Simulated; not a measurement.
# Os2LuSi2, PBE: a self-consistent calculation at fixed positions

Program: an electronic-structure code (development build), plane waves with its own PAW datasets. The cell is strained, with displaced atoms. It was generated, and needn't be a real material.

## Input

Lengths are in Å, energies in eV and positions fractional. Keys for the starting density, mixing and convergence are left out.

```yaml
crystal:
  lattice:
    - [0.008157, 4.126859, -0.027646]
    - [4.157711, 0.008157, 0.005942]
    - [2.07603, 2.099631, -4.795376]
  atoms:
    - { symbol: Os, position: [0.7295, 0.20316, 0.524065], spin: 2, spin_axis: [0.36864, 0.37284, -0.85152] }
    - { symbol: Os, position: [0.269974, 0.756795, 0.512388], spin: -2, spin_axis: [0.36864, 0.37284, -0.85152] }
    - { symbol: Lu, position: [0.949394, 0.981192, 0.036358] }
    - { symbol: Si, position: [0.306619, 0.297623, 0.310166] }
    - { symbol: Si, position: [0.585129, 0.631472, 0.760411] }
kpoints:
  mp_grid: { grid: [5, 5, 4], shift: [0.5, 0.5, 0.5] }
magnetization:
  noncollinear: true
  spin_orbit: false
scf:
  occupations: { method: methfessel_paxton, width: 0.0181 }
hamiltonian:
  pseudopotentials: { kind: paw }
  xc: pbe
basis:
  ecutwfc: 420
```

## Result

- Free energy: -38774.5011 eV per cell, -7754.9002 eV per atom (its zero depends on the PAW datasets)
- Energy extrapolated to zero smearing: -38774.5011 eV per cell
- Valence electrons: 65
- k-points at the start of the run: 50
- Spin: spinor wavefunctions, with every site's spin moment under 0.01 μB

Electrons near each atom are the smooth valence density's integral over a sphere (radii in Å: Os 1.40, Lu 1.40, Si 1.40). The spheres may overlap, only waves up to 11 Å⁻¹ are summed, and the values aren't ionic charges.

| Atom | Electrons |
|---|---|
| Os 1 | 15.39 |
| Os 2 | 15.44 |
| Lu 3 | 22.84 |
| Si 4 | 4.70 |
| Si 5 | 4.35 |

Long-wave Fourier components of the smooth valence density, as its integral over the cell times exp(-iG·r), in electrons:

| h k l | d, Å | Re | Im |
|---|---|---|---|
| 0 0 1 | 4.784 | -5.53 | -1.72 |
| 0 1 0 | 3.817 | 21.3 | 2.35 |
| 0 1 1 | 3.809 | 13.4 | -2.18 |
| 1 0 1 | 3.808 | 18.9 | 1.23 |
| 1 0 0 | 3.771 | 13.3 | 5.26 |
| 1 1 1 | 2.935 | 1.19 | 4.07 |
| 1 -1 0 | 2.923 | 0.90 | 5.89 |
| 1 0 2 | 2.540 | 15.5 | -2.04 |
| 0 1 -1 | 2.534 | 12.5 | 4.99 |
| 0 1 2 | 2.527 | 16.8 | -5.42 |
| 1 1 2 | 2.510 | 29.6 | -1.83 |
| 1 0 -1 | 2.507 | 16.3 | 8.75 |
| 1 -1 1 | 2.507 | 29.0 | -3.89 |
| 1 1 0 | 2.493 | 27.2 | 7.87 |

This state isn't known to be the ground state.
